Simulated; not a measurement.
# Li2ZrTeB6, PBE: a self-consistent calculation at fixed positions

Program: an electronic-structure code (development build), plane waves with its own PAW datasets. The cell is a known structure type with other elements put in, at an estimated volume. It was generated, and needn't be a real material.

## Input

Lengths are in Å, energies in eV and positions fractional. Keys for the starting density, mixing and convergence are left out.

```yaml
crystal:
  lattice:
    - [5.153287, 0.0, 0.0]
    - [-2.576643, 4.462884, 0.0]
    - [-2.576643, 1.487628, 4.59897]
  atoms:
    - { symbol: Li, position: [0.29, 0.71, 0.87] }
    - { symbol: Li, position: [0.76, 0.24, 0.28] }
    - { symbol: Zr, position: [0.993, 0.007, 0.979] }
    - { symbol: Te, position: [0.5, 0.5, 0.5] }
    - { symbol: B, position: [0.126, 0.278, 0.231] }
    - { symbol: B, position: [0.722, 0.617, 0.231] }
    - { symbol: B, position: [0.383, 0.874, 0.231] }
    - { symbol: B, position: [0.228, 0.386, 0.728] }
    - { symbol: B, position: [0.614, 0.114, 0.728] }
    - { symbol: B, position: [0.886, 0.772, 0.728] }
kpoints:
  mp_grid: { grid: [4, 4, 4], shift: [0.0, 0.0, 0.5] }
magnetization:
  spin_polarized: false
scf:
  occupations: { method: gaussian, width: 0.0735 }
  lower_state_search: "off"
hamiltonian:
  pseudopotentials: { kind: paw }
  xc: pbe
basis:
  ecutwfc: 420
```

## Result

- Free energy: -12484.3608 eV per cell, -1248.4361 eV per atom (its zero depends on the PAW datasets)
- Energy extrapolated to zero smearing: -12484.3540 eV per cell
- Valence electrons: 52
- k-points at the start of the run: 12
- Spin: not polarised

Electrons near each atom are the smooth valence density's integral over a sphere (radii in Å: Li 1.40, Zr 1.40, Te 1.40, B 1.15). The spheres may overlap, only waves up to 11 Å⁻¹ are summed, and the values aren't ionic charges.

| Atom | Electrons |
|---|---|
| Li 1 | 3.85 |
| Li 2 | 3.68 |
| Zr 3 | 11.65 |
| Te 4 | 15.51 |
| B 5 | 2.95 |
| B 6 | 2.95 |
| B 7 | 2.95 |
| B 8 | 3.00 |
| B 9 | 3.00 |
| B 10 | 3.00 |

Long-wave Fourier components of the smooth valence density, as its integral over the cell times exp(-iG·r), in electrons:

| h k l | d, Å | Re | Im |
|---|---|---|---|
| 0 0 1 | 4.599 | -2.47 | 0.58 |
| 1 0 0 | 4.246 | -4.00 | 0.27 |
| 1 -1 -1 | 4.246 | -4.00 | -0.27 |
| 0 1 0 | 4.246 | -4.00 | -0.27 |
| 1 0 -1 | 3.747 | 15.7 | -2.79 |
| 1 -1 0 | 3.747 | 15.7 | 2.79 |
| 0 1 1 | 3.747 | 15.7 | 2.79 |
| 0 1 -1 | 2.729 | 15.8 | 0.71 |
| 1 0 1 | 2.729 | 15.8 | -0.71 |
| 1 -1 -2 | 2.729 | 15.8 | 0.71 |
| 2 -1 -1 | 2.577 | 13.6 | -0.01 |
| 1 1 0 | 2.577 | 13.6 | 0.01 |
| 1 -2 -1 | 2.577 | 13.6 | 0.01 |
| 0 1 2 | 2.347 | -4.21 | 1.97 |

This state isn't known to be the ground state.
